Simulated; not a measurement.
# LuO6RuBa2, PBE: a self-consistent calculation at fixed positions

Program: an electronic-structure code (development build), plane waves with its own PAW datasets. The cell matches entry 1529602 of the Crystallography Open Database, at 1.036 times its volume per atom.

## Input

Lengths are in Å, energies in eV and positions fractional. Keys for the starting density, mixing and convergence are left out.

```yaml
crystal:
  lattice:
    - [0.0, 4.184678, 4.184678]
    - [4.184678, 0.0, 4.184678]
    - [4.184678, 4.184678, 0.0]
  atoms:
    - { symbol: Lu, position: [0.0, 0.0, 0.0] }
    - { symbol: O, position: [0.7369, 0.2631, 0.2631] }
    - { symbol: O, position: [0.2631, 0.7369, 0.2631] }
    - { symbol: O, position: [0.2631, 0.7369, 0.7369] }
    - { symbol: O, position: [0.7369, 0.2631, 0.7369] }
    - { symbol: O, position: [0.2631, 0.2631, 0.7369] }
    - { symbol: O, position: [0.7369, 0.7369, 0.2631] }
    - { symbol: Ru, position: [0.5, 0.5, 0.5] }
    - { symbol: Ba, position: [0.25, 0.25, 0.25] }
    - { symbol: Ba, position: [0.75, 0.75, 0.75] }
kpoints:
  mp_grid: { grid: [4, 4, 4], shift: [0.0, 0.0, 0.0] }
magnetization:
  spin_polarized: false
scf:
  occupations: { method: fermi_dirac }
  lower_state_search: "off"
hamiltonian:
  pseudopotentials: { kind: paw }
  xc: pbe
basis:
  ecutwfc: 420
```

## Result

- Free energy: -35924.2537 eV per cell, -3592.4254 eV per atom (its zero depends on the PAW datasets)
- Energy extrapolated to zero smearing: -35924.1284 eV per cell
- Valence electrons: 97
- k-points at the start of the run: 8
- Spin: not polarised

Electrons near each atom are the smooth valence density's integral over a sphere (radii in Å: Lu 1.40, O 0.95, Ru 1.40, Ba 1.40). The spheres may overlap, only waves up to 11 Å⁻¹ are summed, and the values aren't ionic charges.

| Atom | Electrons |
|---|---|
| Lu 1 | 23.22 |
| O 2 | 5.66 |
| O 3 | 5.66 |
| O 4 | 5.66 |
| O 5 | 5.66 |
| O 6 | 5.66 |
| O 7 | 5.66 |
| Ru 8 | 15.69 |
| Ba 9 | 7.36 |
| Ba 10 | 7.36 |

Long-wave Fourier components of the smooth valence density, as its integral over the cell times exp(-iG·r), in electrons:

| h k l | d, Å | Re | Im |
|---|---|---|---|
| 0 0 1 | 4.832 | 5.68 | 0.00 |
| 0 1 0 | 4.832 | 5.68 | 0.00 |
| 1 0 0 | 4.832 | 5.68 | 0.00 |
| 1 1 1 | 4.832 | 5.68 | 0.00 |
| 0 1 1 | 4.185 | 31.6 | 0.00 |
| 1 0 1 | 4.185 | 31.6 | 0.00 |
| 1 1 0 | 4.185 | 31.6 | 0.00 |
| 0 1 -1 | 2.959 | 24.3 | 0.00 |
| 1 0 -1 | 2.959 | 24.3 | 0.00 |
| 1 1 2 | 2.959 | 24.3 | 0.00 |
| 1 2 1 | 2.959 | 24.3 | 0.00 |
| 1 -1 0 | 2.959 | 24.3 | 0.00 |
| 2 1 1 | 2.959 | 24.3 | 0.00 |
| 0 1 2 | 2.523 | 8.12 | 0.00 |

This state isn't known to be the ground state.
